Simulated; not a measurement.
# Ni4Ca8N8, PBE: a self-consistent calculation at fixed positions

Program: an electronic-structure code (development build), plane waves with its own PAW datasets. The cell is a slab in vacuum. It was generated, and needn't be a real material.

## Input

Lengths are in Å, energies in eV and positions fractional. Keys for the starting density, mixing and convergence are left out.

```yaml
crystal:
  lattice:
    - [5.117972, 0.0, 0.0]
    - [2.508746, -6.317354, 0.0]
    - [0.0, 0.0, 18.694016]
  atoms:
    - { symbol: Ni, position: [0.316605, 0.990374, 0.076608] }
    - { symbol: Ni, position: [0.709711, 0.052097, 0.223259] }
    - { symbol: Ni, position: [0.229467, 0.962883, 0.34708] }
    - { symbol: Ni, position: [0.817169, 0.015397, 0.492254] }
    - { symbol: Ca, position: [0.573114, 0.339182, 0.062746] }
    - { symbol: Ca, position: [0.111717, 0.303014, 0.2136] }
    - { symbol: Ca, position: [0.662669, 0.288767, 0.340049] }
    - { symbol: Ca, position: [0.108675, 0.310654, 0.488971] }
    - { symbol: Ca, position: [0.920632, 0.696114, 0.070368] }
    - { symbol: Ca, position: [0.409525, 0.67443, 0.203526] }
    - { symbol: Ca, position: [0.971845, 0.699974, 0.361602] }
    - { symbol: Ca, position: [0.436404, 0.751793, 0.497655] }
    - { symbol: "N", position: [0.434666, 0.757378, 0.082366] }
    - { symbol: "N", position: [0.937541, 0.737003, 0.210523] }
    - { symbol: "N", position: [0.465233, 0.679837, 0.336649] }
    - { symbol: "N", position: [0.977631, 0.707309, 0.492585] }
    - { symbol: "N", position: [0.161704, 0.247742, 0.070761] }
    - { symbol: "N", position: [0.646507, 0.293788, 0.201464] }
    - { symbol: "N", position: [0.180776, 0.268037, 0.348432] }
    - { symbol: "N", position: [0.671423, 0.243953, 0.481518] }
kpoints:
  mp_grid: { grid: [4, 3, 1], shift: [0.5, 0.5, 0.0] }
magnetization:
  spin_polarized: false
scf:
  occupations: { method: fermi_dirac }
  lower_state_search: "off"
hamiltonian:
  pseudopotentials: { kind: paw }
  xc: pbe
basis:
  ecutwfc: 420
```

## Result

- Free energy: -40967.7643 eV per cell, -2048.3882 eV per atom (its zero depends on the PAW datasets)
- Energy extrapolated to zero smearing: -40967.4197 eV per cell
- Valence electrons: 192
- k-points at the start of the run: 6
- Spin: not polarised

Electrons near each atom are the smooth valence density's integral over a sphere (radii in Å: Ni 1.38, Ca 1.40, N 1.02). The spheres may overlap, only waves up to 11 Å⁻¹ are summed, and the values aren't ionic charges.

| Atom | Electrons |
|---|---|
| Ni 1 | 19.63 |
| Ni 2 | 18.37 |
| Ni 3 | 17.80 |
| Ni 4 | 18.98 |
| Ca 5 | 8.44 |
| Ca 6 | 8.50 |
| Ca 7 | 8.57 |
| Ca 8 | 8.44 |
| Ca 9 | 8.45 |
| Ca 10 | 8.65 |
| Ca 11 | 8.54 |
| Ca 12 | 8.39 |
| N 13 | 5.32 |
| N 14 | 4.60 |
| N 15 | 4.67 |
| N 16 | 4.66 |
| N 17 | 4.87 |
| N 18 | 5.02 |
| N 19 | 4.62 |
| N 20 | 5.26 |

Long-wave Fourier components of the smooth valence density, as its integral over the cell times exp(-iG·r), in electrons:

| h k l | d, Å | Re | Im |
|---|---|---|---|
| 0 0 1 | 18.694 | -21.4 | -108 |
| 0 0 2 | 9.347 | 16.9 | -8.37 |
| 0 1 0 | 6.317 | 39.1 | -1.71 |
| 0 0 3 | 6.231 | -19.6 | -27.1 |
| 0 1 1 | 5.985 | -11.5 | -21.4 |
| 0 1 -1 | 5.985 | -5.99 | 19.7 |
| 0 1 2 | 5.234 | 5.09 | 4.66 |
| 0 1 -2 | 5.234 | 7.20 | 4.64 |
| 1 0 0 | 4.757 | -0.50 | -3.19 |
| 1 1 0 | 4.730 | 10.3 | 0.06 |
| 0 0 4 | 4.673 | 22.2 | -23.8 |
| 1 0 1 | 4.610 | -23.5 | -9.27 |
| 1 0 -1 | 4.610 | -14.2 | -18.0 |
| 1 1 1 | 4.586 | -16.0 | -19.7 |

This state isn't known to be the ground state.
